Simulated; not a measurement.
# Ge2Ba2Al2H2, BLYP: a self-consistent calculation at fixed positions

Program: an electronic-structure code (development build), plane waves with its own PAW datasets. The cell is a crystal's, with a point defect. It was generated, and needn't be a real material.

## Input

Lengths are in Å, energies in eV and positions fractional. Keys for the starting density, mixing and convergence are left out.

```yaml
crystal:
  lattice:
    - [6.835764, 3.992307, 0.1424]
    - [-2.115312, 3.709504, -0.059289]
    - [0.121066, -0.012292, 4.926664]
  atoms:
    - { symbol: Ge, position: [0.027704, 0.985089, 0.97649] }
    - { symbol: Ba, position: [0.515134, 0.53887, 0.966415] }
    - { symbol: Al, position: [0.321088, 0.002623, 0.537933] }
    - { symbol: Al, position: [0.849866, 0.520065, 0.469394] }
    - { symbol: Ge, position: [0.156807, 0.486442, 0.481796] }
    - { symbol: Ba, position: [0.63424, 0.021551, 0.47634] }
    - { symbol: H, position: [0.353227, 0.026635, 0.877539] }
    - { symbol: H, position: [0.839792, 0.50414, 0.901034] }
kpoints:
  mp_grid: { grid: [3, 4, 4], shift: [0.0, 0.0, 0.0] }
magnetization:
  spin_polarized: false
scf:
  occupations: { method: fermi_dirac }
  lower_state_search: "off"
hamiltonian:
  pseudopotentials: { kind: paw }
  xc: blyp
basis:
  ecutwfc: 420
```

## Result

- Free energy: -21654.5497 eV per cell, -2706.8187 eV per atom (its zero depends on the PAW datasets)
- Energy extrapolated to zero smearing: -21654.4707 eV per cell
- Valence electrons: 56
- k-points at the start of the run: 26
- Spin: not polarised

Electrons near each atom are the smooth valence density's integral over a sphere (radii in Å: Ge 1.40, Ba 1.40, Al 1.40, H 0.66). The spheres may overlap, only waves up to 11 Å⁻¹ are summed, and the values aren't ionic charges.

| Atom | Electrons |
|---|---|
| Ge 1 | 12.42 |
| Ba 2 | 7.51 |
| Al 3 | 2.46 |
| Al 4 | 2.17 |
| Ge 5 | 12.97 |
| Ba 6 | 7.78 |
| H 7 | 0.69 |
| H 8 | 0.58 |

Long-wave Fourier components of the smooth valence density, as the integral over the cell of the density times exp(-iG·r), in electrons:

| h k l | d, Å | Re | Im |
|---|---|---|---|
| 1 0 0 | 7.911 | 6.67 | -6.36 |
| 0 0 1 | 4.923 | -2.29 | 1.96 |
| 0 1 0 | 4.269 | -0.02 | 0.73 |
| 1 0 1 | 4.253 | 3.17 | 3.99 |
| 1 0 -1 | 4.110 | 2.72 | 4.14 |
| 2 0 0 | 3.956 | 8.73 | -16.4 |
| 1 1 0 | 3.774 | 3.57 | 7.00 |
| 1 -1 0 | 3.739 | 4.52 | 7.17 |
| 0 1 -1 | 3.272 | 12.7 | 1.44 |
| 0 1 1 | 3.180 | 12.0 | 4.65 |
| 2 0 1 | 3.143 | 15.3 | 11.1 |
| 1 -1 1 | 3.042 | 22.2 | -10.3 |
| 2 0 -1 | 3.027 | 18.3 | 6.36 |
| 1 1 -1 | 3.006 | 18.0 | -14.7 |

This state isn't known to be the ground state.
